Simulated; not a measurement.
# FeSi2S4, r2SCAN: a self-consistent calculation at fixed positions

Program: an electronic-structure code (development build), plane waves with its own PAW datasets. The cell is a known structure type with other elements put in, at an estimated volume. It was generated, and needn't be a real material.

## Input

Lengths are in Å, energies in eV and positions fractional. Keys for the starting density, mixing and convergence are left out.

```yaml
crystal:
  lattice:
    - [3.66550975, 0.0, 0.0]
    - [-1.83275538, 3.174428, 0.0]
    - [0.0, 0.0, 12.09397517]
  atoms:
    - { symbol: Fe, position: [0.0, 0.0, 0.5] }
    - { symbol: Si, position: [0.3333, 0.6667, 0.2092] }
    - { symbol: Si, position: [0.6667, 0.3333, 0.7908] }
    - { symbol: S, position: [0.3333, 0.6667, 0.8694] }
    - { symbol: S, position: [0.6667, 0.3333, 0.1306] }
    - { symbol: S, position: [0.3333, 0.6667, 0.3927] }
    - { symbol: S, position: [0.6667, 0.3333, 0.6073] }
kpoints:
  mp_grid: { grid: [6, 6, 2], shift: [0.0, 0.0, 0.0] }
magnetization:
  spin_polarized: true
scf:
  occupations: { method: fermi_dirac }
hamiltonian:
  pseudopotentials: { kind: paw }
  xc: r2scan
basis:
  ecutwfc: 500
```

## Result

- Free energy: -9388.6212 eV per cell, -1341.2316 eV per atom (its zero depends on the PAW datasets)
- Energy extrapolated to zero smearing: -9388.5688 eV per cell
- Valence electrons: 48
- k-points at the start of the run: 26
- Spin: collinear
- Total spin moment of the cell: about 3.7 μB

Electrons near each atom are the smooth valence density's integral over a sphere (radii in Å: Fe 1.40, Si 1.40, S 1.32). The spheres may overlap, only waves up to 11 Å⁻¹ are summed, and the values aren't ionic charges. The spin moments are the program's own, from other spheres that don't overlap.

| Atom | Electrons | Spin moment, μB |
|---|---|---|
| Fe 1 | 15.30 | 3.25 |
| Si 2 | 3.44 | 0.01 |
| Si 3 | 3.44 | 0.01 |
| S 4 | 5.39 | 0.01 |
| S 5 | 5.39 | 0.01 |
| S 6 | 5.47 | 0.07 |
| S 7 | 5.47 | 0.07 |

Long-wave Fourier components of the smooth valence density, as its integral over the cell times exp(-iG·r), in electrons:

| h k l | d, Å | Re | Im |
|---|---|---|---|
| 0 0 1 | 12.094 | -14.9 | 0.00 |
| 0 0 2 | 6.047 | 11.1 | 0.00 |
| 0 0 3 | 4.031 | -17.8 | 0.00 |
| 0 1 0 | 3.174 | 4.85 | 0.00 |
| 1 0 0 | 3.174 | 4.85 | 0.00 |
| 1 -1 0 | 3.174 | 4.82 | 0.00 |
| 0 1 1 | 3.070 | -10.3 | 0.00 |
| 0 1 -1 | 3.070 | -12.8 | 0.00 |
| 1 0 1 | 3.070 | -12.8 | 0.00 |
| 1 0 -1 | 3.070 | -10.3 | 0.00 |
| 1 -1 1 | 3.070 | -10.2 | 0.00 |
| 1 -1 -1 | 3.070 | -12.7 | 0.00 |
| 0 0 4 | 3.023 | 2.18 | 0.00 |
| 0 1 2 | 2.811 | 4.18 | 0.00 |

This state isn't known to be the ground state.
